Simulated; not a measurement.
# Cs2FeCl6Pr, PBE: a self-consistent calculation at fixed positions

Program: an electronic-structure code (development build), plane waves with its own PAW datasets. The cell is a known structure type with other elements put in, then strained and with its atoms displaced. It was generated, and needn't be a real material.

## Input

Lengths are in Å, energies in eV and positions fractional. Keys for the starting density, mixing and convergence are left out.

```yaml
crystal:
  lattice:
    - [-0.024007, 4.96485, 4.964026]
    - [4.932217, -0.016204, 4.956223]
    - [4.942917, 4.967748, -0.026905]
  atoms:
    - { symbol: Cs, position: [0.239643, 0.229045, 0.251342] }
    - { symbol: Cs, position: [0.747012, 0.751779, 0.724177] }
    - { symbol: Fe, position: [0.020472, 0.96826, 0.006103] }
    - { symbol: Cl, position: [0.801052, 0.196378, 0.224919] }
    - { symbol: Cl, position: [0.21765, 0.771126, 0.236113] }
    - { symbol: Cl, position: [0.200678, 0.781907, 0.780579] }
    - { symbol: Cl, position: [0.750402, 0.225839, 0.810897] }
    - { symbol: Cl, position: [0.201921, 0.218917, 0.796528] }
    - { symbol: Cl, position: [0.785965, 0.732567, 0.222001] }
    - { symbol: Pr, position: [0.505973, 0.519353, 0.536064] }
kpoints:
  mp_grid: { grid: [3, 3, 3], shift: [0.5, 0.0, 0.5] }
magnetization:
  spin_polarized: false
scf:
  occupations: { method: fermi_dirac, width: 0.012 }
  lower_state_search: "off"
hamiltonian:
  pseudopotentials: { kind: paw }
  xc: pbe
basis:
  ecutwfc: 420
```

## Result

- Free energy: -29246.0349 eV per cell, -2924.6035 eV per atom (its zero depends on the PAW datasets)
- Energy extrapolated to zero smearing: -29246.0246 eV per cell
- Valence electrons: 89
- k-points at the start of the run: 14
- Spin: not polarised

Electrons near each atom are the smooth valence density's integral over a sphere (radii in Å: Cs 1.40, Fe 1.40, Cl 1.28, Pr 1.40). The spheres may overlap, only waves up to 11 Å⁻¹ are summed, and the values aren't ionic charges.

| Atom | Electrons |
|---|---|
| Cs 1 | 6.72 |
| Cs 2 | 6.71 |
| Fe 3 | 16.65 |
| Cl 4 | 6.33 |
| Cl 5 | 6.38 |
| Cl 6 | 6.50 |
| Cl 7 | 6.34 |
| Cl 8 | 6.35 |
| Cl 9 | 6.36 |
| Pr 10 | 10.58 |

Long-wave Fourier components of the smooth valence density, as its integral over the cell times exp(-iG·r), in electrons:

| h k l | d, Å | Re | Im |
|---|---|---|---|
| 0 0 1 | 5.750 | 11.1 | 0.95 |
| 1 0 0 | 5.745 | 12.5 | -1.29 |
| 0 1 0 | 5.733 | 10.4 | 4.35 |
| 1 1 1 | 5.708 | 9.71 | 4.13 |
| 1 0 1 | 4.974 | 22.6 | -6.09 |
| 1 1 0 | 4.973 | 23.0 | -1.77 |
| 0 1 1 | 4.949 | 22.5 | -3.50 |
| 0 1 -1 | 3.524 | 19.2 | 1.25 |
| 1 0 -1 | 3.521 | 20.0 | 1.17 |
| 1 -1 0 | 3.513 | 19.3 | -4.72 |
| 2 1 1 | 3.510 | 18.5 | -3.94 |
| 1 1 2 | 3.504 | 18.1 | -0.29 |
| 1 2 1 | 3.496 | 18.1 | -2.24 |
| 1 1 -1 | 3.006 | 6.65 | 0.57 |

This state isn't known to be the ground state.
